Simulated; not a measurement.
# Yb4P4, PBE: a self-consistent calculation at fixed positions

Program: an electronic-structure code (development build), plane waves with its own PAW datasets. The cell is strained, with displaced atoms. It was generated, and needn't be a real material.

## Input

Lengths are in Å, energies in eV and positions fractional. Keys for the starting density, mixing and convergence are left out.

```yaml
crystal:
  lattice:
    - [-2.859211, 5.507664, 2.898034]
    - [2.867795, -2.77781, 5.852608]
    - [2.818622, 2.732557, 0.00196]
  atoms:
    - { symbol: Yb, position: [0.233672, 0.366659, 0.874182] }
    - { symbol: Yb, position: [0.267135, 0.905798, 0.341644] }
    - { symbol: Yb, position: [0.723952, 0.126049, 0.69047] }
    - { symbol: Yb, position: [0.718415, 0.597875, 0.127652] }
    - { symbol: P, position: [0.998826, 0.004334, 0.997077] }
    - { symbol: P, position: [0.995422, 0.492666, 0.489101] }
    - { symbol: P, position: [0.504469, 0.746362, 0.717278] }
    - { symbol: P, position: [0.497347, 0.247659, 0.248654] }
kpoints:
  mp_grid: { grid: [3, 3, 5], shift: [0.5, 0.0, 0.0] }
magnetization:
  spin_polarized: true
scf:
  occupations: { method: methfessel_paxton, width: 0.037 }
hamiltonian:
  pseudopotentials: { kind: paw }
  xc: pbe
basis:
  ecutwfc: 420
```

## Result

- Free energy: -58211.5241 eV per cell, -7276.4405 eV per atom (its zero depends on the PAW datasets)
- Energy extrapolated to zero smearing: -58211.5245 eV per cell
- Valence electrons: 116
- k-points at the start of the run: 23
- Spin: collinear
- Total spin moment of the cell: about 0.7 μB

Electrons near each atom are the smooth valence density's integral over a sphere (radii in Å: Yb 1.40, P 1.39). The spheres may overlap, only waves up to 11 Å⁻¹ are summed, and the values aren't ionic charges. The spin moments are the program's own, from other spheres that don't overlap.

| Atom | Electrons | Spin moment, μB |
|---|---|---|
| Yb 1 | 22.05 | 0.13 |
| Yb 2 | 22.05 | 0.11 |
| Yb 3 | 22.09 | 0.13 |
| Yb 4 | 22.06 | 0.13 |
| P 5 | 4.48 | 0.02 |
| P 6 | 4.47 | 0.03 |
| P 7 | 4.55 | 0.02 |
| P 8 | 4.73 | 0.01 |

Long-wave Fourier components of the smooth valence density, as its integral over the cell times exp(-iG·r), in electrons:

| h k l | d, Å | Re | Im |
|---|---|---|---|
| 0 1 0 | 7.009 | 0.99 | -7.36 |
| 1 0 0 | 6.544 | -7.94 | -0.27 |
| 1 -1 0 | 5.170 | -1.10 | -2.56 |
| 1 1 0 | 4.472 | -3.26 | -8.24 |
| 0 0 1 | 3.785 | 8.51 | 1.35 |
| 1 0 1 | 3.733 | -4.87 | 5.67 |
| 0 2 0 | 3.505 | 10.5 | -0.50 |
| 0 1 1 | 3.410 | 5.74 | -2.06 |
| 1 -1 1 | 3.333 | -10.1 | -0.43 |
| 1 -2 0 | 3.294 | -59.1 | -5.54 |
| 2 0 0 | 3.272 | -57.1 | -12.0 |
| 1 1 1 | 3.258 | -58.1 | -1.93 |
| 0 1 -1 | 3.255 | -56.9 | -4.59 |
| 2 -1 0 | 3.144 | 3.34 | 1.44 |

This state isn't known to be the ground state.
